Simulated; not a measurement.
# OsC6O6, r2SCAN: a self-consistent calculation at fixed positions

Program: an electronic-structure code (development build), plane waves with its own PAW datasets. The system is an isolated atom, molecule or cluster in a periodic box.

## Input

Lengths are in Å, energies in eV and positions fractional. Keys for the starting density, mixing and convergence are left out.

```yaml
crystal:
  lattice:
    - [16.054611, 0.0, 0.0]
    - [0.0, 16.054611, 0.0]
    - [0.0, 0.0, 16.054611]
  atoms:
    - { symbol: Os, position: [0.5, 0.5, 0.5] }
    - { symbol: C, position: [0.631085839, 0.5, 0.5] }
    - { symbol: O, position: [0.702716351, 0.5, 0.5] }
    - { symbol: C, position: [0.5, 0.631085839, 0.5] }
    - { symbol: O, position: [0.5, 0.702716351, 0.5] }
    - { symbol: C, position: [0.368914161, 0.5, 0.5] }
    - { symbol: O, position: [0.297283649, 0.5, 0.5] }
    - { symbol: C, position: [0.5, 0.368914161, 0.5] }
    - { symbol: O, position: [0.5, 0.297283649, 0.5] }
    - { symbol: C, position: [0.5, 0.5, 0.631085839] }
    - { symbol: O, position: [0.5, 0.5, 0.702716351] }
    - { symbol: C, position: [0.5, 0.5, 0.368914161] }
    - { symbol: O, position: [0.5, 0.5, 0.297283649] }
kpoints:
  mp_grid: { grid: [1, 1, 1], shift: [0.0, 0.0, 0.0] }
magnetization:
  spin_polarized: false
scf:
  occupations: { method: gaussian, width: 0.1495 }
  lower_state_search: "off"
hamiltonian:
  pseudopotentials: { kind: paw }
  xc: r2scan
basis:
  ecutwfc: 500
```

## Result

- Free energy: -16307.8447 eV per cell, -1254.4496 eV per atom (its zero depends on the PAW datasets)
- Energy extrapolated to zero smearing: -16307.7294 eV per cell
- Valence electrons: 76
- k-points at the start of the run: 1
- Spin: not polarised

Electrons near each atom are the smooth valence density's integral over a sphere (radii in Å: Os 1.40, C 1.06, O 0.95). The spheres may overlap, only waves up to 11 Å⁻¹ are summed, and the values aren't ionic charges.

| Atom | Electrons |
|---|---|
| Os 1 | 15.16 |
| C 2 | 4.81 |
| O 3 | 5.99 |
| C 4 | 4.81 |
| O 5 | 5.99 |
| C 6 | 4.81 |
| O 7 | 5.99 |
| C 8 | 4.81 |
| O 9 | 5.99 |
| C 10 | 4.81 |
| O 11 | 5.99 |
| C 12 | 4.81 |
| O 13 | 5.99 |

Long-wave Fourier components of the smooth valence density, as its integral over the cell times exp(-iG·r), in electrons:

| h k l | d, Å | Re | Im |
|---|---|---|---|
| 0 0 1 | 16.055 | -63.7 | 0.00 |
| 0 1 0 | 16.055 | -63.7 | 0.00 |
| 1 0 0 | 16.055 | -63.7 | 0.00 |
| 0 1 1 | 11.352 | 51.7 | 0.00 |
| 0 1 -1 | 11.352 | 51.7 | 0.00 |
| 1 0 1 | 11.352 | 51.7 | 0.00 |
| 1 0 -1 | 11.352 | 51.7 | 0.00 |
| 1 1 0 | 11.352 | 51.7 | 0.00 |
| 1 -1 0 | 11.352 | 51.7 | 0.00 |
| 1 1 1 | 9.269 | -40.1 | 0.00 |
| 1 1 -1 | 9.269 | -40.1 | 0.00 |
| 1 -1 1 | 9.269 | -40.1 | 0.00 |
| 1 -1 -1 | 9.269 | -40.1 | 0.00 |
| 0 0 2 | 8.027 | 42.0 | 0.00 |

This state isn't known to be the ground state.
